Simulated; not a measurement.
# SeLa, a composed functional: a self-consistent calculation at fixed positions

Program: an electronic-structure code (development build), plane waves with its own PAW datasets. The cell is a known structure type with other elements put in, at an estimated volume. It was generated, and needn't be a real material.

## Input

Lengths are in Å, energies in eV and positions fractional. Keys for the starting density, mixing and convergence are left out.

```yaml
crystal:
  lattice:
    - [0.0, 3.042359, 3.042359]
    - [3.042359, 0.0, 3.042359]
    - [3.042359, 3.042359, 0.0]
  atoms:
    - { symbol: Se, position: [0.5, 0.5, 0.5] }
    - { symbol: La, position: [0.0, 0.0, 0.0] }
kpoints:
  mp_grid: { grid: [3, 3, 3], shift: [0, 0, 0] }
magnetization:
  spin_polarized: false
scf:
  occupations: { method: fermi_dirac, width: 0.0967 }
hamiltonian:
  pseudopotentials: { kind: paw }
  xc:
    exchange: hjs_pbesol
    correlation: pbesol
    exx: { coeff: 0.27, omega: 0.232 }
basis:
  ecutwfc: 420
```

## Result

The hybrid ran on the mesh above. Its free energy and density were then corrected to a 5×5×5 mesh, by adding the change that a PBEsol run showed between the two meshes.

- Free energy: -11635.5143 eV per cell, -5817.7572 eV per atom (its zero depends on the PAW datasets)
- Valence electrons: 27
- k-points at the start of the run: 4
- Spin: not polarised

Electrons near each atom are the smooth valence density's integral over a sphere (radii in Å: Se 1.40, La 1.40). The spheres may overlap, only waves up to 11 Å⁻¹ are summed, and the values aren't ionic charges.

| Atom | Electrons |
|---|---|
| Se 1 | 15.17 |
| La 2 | 8.16 |

Long-wave Fourier components of the smooth valence density, as its integral over the cell times exp(-iG·r), in electrons:

| h k l | d, Å | Re | Im |
|---|---|---|---|
| 1 1 1 | 3.513 | -6.97 | 0.00 |
| 0 0 1 | 3.513 | -6.97 | 0.00 |
| 0 1 0 | 3.513 | -6.97 | 0.00 |
| 1 0 0 | 3.513 | -6.97 | 0.00 |
| 0 1 1 | 3.042 | 15.0 | 0.00 |
| 1 0 1 | 3.042 | 15.0 | 0.00 |
| 1 1 0 | 3.042 | 15.0 | 0.00 |
| 0 1 -1 | 2.151 | 10.1 | 0.00 |
| 1 0 -1 | 2.151 | 10.1 | 0.00 |
| 1 1 2 | 2.151 | 10.1 | 0.00 |
| 1 2 1 | 2.151 | 10.1 | 0.00 |
| 1 -1 0 | 2.151 | 10.1 | 0.00 |
| 2 1 1 | 2.151 | 10.1 | 0.00 |
| 0 2 1 | 1.835 | -6.09 | 0.00 |

This state isn't known to be the ground state.
